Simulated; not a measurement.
# ReCdAg, a composed functional: a self-consistent calculation at fixed positions

Program: an electronic-structure code (development build), plane waves with its own PAW datasets. The cell is a known structure type with other elements put in, then strained and with its atoms displaced. It was generated, and needn't be a real material.

## Input

Lengths are in Å, energies in eV and positions fractional. Keys for the starting density, mixing and convergence are left out.

```yaml
crystal:
  lattice:
    - [0.069426, 2.85013, 2.7227]
    - [3.090268, 0.055025, 2.737101]
    - [3.159285, 2.933549, -0.013993]
  atoms:
    - { symbol: Re, position: [0.010862, 0.961553, 0.961132] }
    - { symbol: Cd, position: [0.450193, 0.522452, 0.539083] }
    - { symbol: Ag, position: [0.21126, 0.273518, 0.268692] }
kpoints:
  mp_grid: { grid: [6, 6, 5], shift: [0.5, 0.5, 0.0] }
magnetization:
  spin_polarized: false
scf:
  occupations: { method: fermi_dirac, width: 0.0326 }
  lower_state_search: "off"
hamiltonian:
  pseudopotentials: { kind: paw }
  xc: { exchange: { pbe: 0.44, b88: 0.56 }, correlation: vwn5 }
basis:
  ecutwfc: 420
```

## Result

- Free energy: -26944.3820 eV per cell, -8981.4607 eV per atom (its zero depends on the PAW datasets)
- Energy extrapolated to zero smearing: -26944.3721 eV per cell
- Valence electrons: 54
- k-points at the start of the run: 90
- Spin: not polarised

Electrons near each atom are the smooth valence density's integral over a sphere (radii in Å: Re 1.40, Cd 1.40, Ag 1.40). The spheres may overlap, only waves up to 11 Å⁻¹ are summed, and the values aren't ionic charges.

| Atom | Electrons |
|---|---|
| Re 1 | 13.98 |
| Cd 2 | 19.40 |
| Ag 3 | 19.13 |

Long-wave Fourier components of the smooth valence density, as its integral over the cell times exp(-iG·r), in electrons:

| h k l | d, Å | Re | Im |
|---|---|---|---|
| 0 0 1 | 3.393 | -6.65 | -7.73 |
| 1 1 1 | 3.369 | -5.69 | 18.4 |
| 0 1 0 | 3.295 | -7.30 | -9.04 |
| 1 0 0 | 3.272 | -1.33 | -18.0 |
| 0 1 1 | 3.087 | 7.85 | 2.23 |
| 1 0 1 | 2.862 | 8.66 | 0.73 |
| 1 1 0 | 2.737 | 8.05 | 2.33 |
| 1 1 2 | 2.149 | 22.7 | -1.21 |
| 1 -1 0 | 2.052 | 21.1 | 5.98 |
| 1 2 1 | 2.049 | 21.5 | -0.53 |
| 1 0 -1 | 2.047 | 20.6 | 6.57 |
| 0 1 -1 | 1.988 | 21.9 | 0.68 |
| 2 1 1 | 1.968 | 20.9 | 5.45 |
| 0 1 2 | 1.852 | -0.96 | 14.4 |

This state isn't known to be the ground state.
